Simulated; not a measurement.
# Cs4Si2As4, PBE: a self-consistent calculation at fixed positions

Program: an electronic-structure code (development build), plane waves with its own PAW datasets. The cell is a slab in vacuum. It was generated, and needn't be a real material.

## Input

Lengths are in Å, energies in eV and positions fractional. Keys for the starting density, mixing and convergence are left out.

```yaml
crystal:
  lattice:
    - [6.231027, 0.0, 0.0]
    - [3.063436, -7.995456, 0.0]
    - [0.0, 0.0, 18.549607]
  atoms:
    - { symbol: Cs, position: [0.735018, 0.429002, 0.223107] }
    - { symbol: Cs, position: [0.45473, 0.054938, 0.216705] }
    - { symbol: Cs, position: [0.197899, 0.611426, 0.105369] }
    - { symbol: Cs, position: [0.045839, 0.896845, 0.347836] }
    - { symbol: Si, position: [0.764337, 0.925821, 0.051831] }
    - { symbol: Si, position: [0.276279, 0.961916, 0.04296] }
    - { symbol: As, position: [0.980739, 0.019629, 0.131708] }
    - { symbol: As, position: [0.27941, 0.444541, 0.313946] }
    - { symbol: As, position: [0.438704, 0.159152, 0.011503] }
    - { symbol: As, position: [0.619156, 0.748081, 0.065551] }
kpoints:
  mp_grid: { grid: [3, 3, 1], shift: [0.0, 0.5, 0.0] }
magnetization:
  spin_polarized: false
scf:
  occupations: { method: gaussian, width: 0.0418 }
  lower_state_search: "off"
hamiltonian:
  pseudopotentials: { kind: paw }
  xc: pbe
basis:
  ecutwfc: 420
```

## Result

- Free energy: -43377.5777 eV per cell, -4337.7578 eV per atom (its zero depends on the PAW datasets)
- Energy extrapolated to zero smearing: -43377.5674 eV per cell
- Valence electrons: 104
- k-points at the start of the run: 5
- Spin: not polarised

Electrons near each atom are the smooth valence density's integral over a sphere (radii in Å: Cs 1.40, Si 1.40, As 1.40). The spheres may overlap, only waves up to 11 Å⁻¹ are summed, and the values aren't ionic charges.

| Atom | Electrons |
|---|---|
| Cs 1 | 6.70 |
| Cs 2 | 6.70 |
| Cs 3 | 6.72 |
| Cs 4 | 6.67 |
| Si 5 | 3.74 |
| Si 6 | 3.41 |
| As 7 | 14.15 |
| As 8 | 13.76 |
| As 9 | 14.03 |
| As 10 | 14.45 |

Long-wave Fourier components of the smooth valence density, as its integral over the cell times exp(-iG·r), in electrons:

| h k l | d, Å | Re | Im |
|---|---|---|---|
| 0 0 1 | 18.550 | 45.2 | -63.2 |
| 0 0 2 | 9.275 | 3.20 | -26.4 |
| 0 1 0 | 7.995 | 14.4 | 1.28 |
| 0 1 1 | 7.342 | 21.2 | 2.65 |
| 0 1 -1 | 7.342 | 20.0 | 5.68 |
| 0 0 3 | 6.183 | 19.8 | -20.3 |
| 0 1 2 | 6.056 | 26.1 | -10.2 |
| 0 1 -2 | 6.056 | 6.46 | 24.7 |
| 1 0 0 | 5.819 | -10.2 | -11.0 |
| 1 1 0 | 5.793 | -4.37 | 14.1 |
| 1 0 1 | 5.552 | -22.9 | 4.33 |
| 1 0 -1 | 5.552 | -6.32 | 8.93 |
| 1 1 1 | 5.530 | -2.76 | -10.7 |
| 1 1 -1 | 5.530 | -21.5 | 1.97 |

This state isn't known to be the ground state.
